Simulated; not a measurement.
# F2, PBE: a self-consistent calculation at fixed positions

Program: an electronic-structure code (development build), plane waves with its own PAW datasets. The system is an isolated atom, molecule or cluster in a periodic box.

## Input

Lengths are in Å, energies in eV and positions fractional. Keys for the starting density, mixing and convergence are left out.

```yaml
crystal:
  lattice:
    - [6.86614, 0.0, 0.0]
    - [0.0, 9.509333, 0.0]
    - [0.0, 0.0, 6.384126]
  atoms:
    - { symbol: F, position: [0.61408, 0.761428, 0.940534] }
    - { symbol: F, position: [0.655781, 0.665475, 0.80497] }
kpoints:
  mp_grid: { grid: [1, 1, 1], shift: [0.0, 0.0, 0.0] }
magnetization:
  spin_polarized: false
scf:
  occupations: { method: fermi_dirac }
  lower_state_search: "off"
hamiltonian:
  pseudopotentials: { kind: paw }
  xc: pbe
basis:
  ecutwfc: 420
```

## Result

- Free energy: -1610.8365 eV per cell, -805.4182 eV per atom (its zero depends on the PAW datasets)
- Energy extrapolated to zero smearing: -1610.8365 eV per cell
- Valence electrons: 14
- k-points at the start of the run: 1
- Spin: not polarised

Electrons near each atom are the smooth valence density's integral over a sphere (radii in Å: F 0.96). The spheres may overlap, only waves up to 11 Å⁻¹ are summed, and the values aren't ionic charges.

| Atom | Electrons |
|---|---|
| F 1 | 6.86 |
| F 2 | 6.86 |

Long-wave Fourier components of the smooth valence density, as its integral over the cell times exp(-iG·r), in electrons:

| h k l | d, Å | Re | Im |
|---|---|---|---|
| 0 1 0 | 9.509 | -2.95 | 12.6 |
| 1 0 0 | 6.866 | -8.65 | 9.81 |
| 0 0 1 | 6.384 | 8.31 | 8.55 |
| 1 1 0 | 5.567 | -7.31 | -10.3 |
| 1 -1 0 | 5.567 | 10.3 | 5.52 |
| 0 1 1 | 5.300 | -8.14 | 4.90 |
| 0 1 -1 | 5.300 | 6.79 | 10.6 |
| 0 2 0 | 4.755 | -9.18 | -4.54 |
| 1 0 1 | 4.675 | -11.8 | 0.57 |
| 1 0 -1 | 4.675 | 0.80 | 10.5 |
| 1 1 1 | 4.196 | 1.80 | -9.79 |
| 1 1 -1 | 4.196 | -11.5 | -1.77 |
| 1 -1 1 | 4.196 | 3.29 | 11.5 |
| 1 -1 -1 | 4.196 | 7.49 | -2.37 |

This state isn't known to be the ground state.
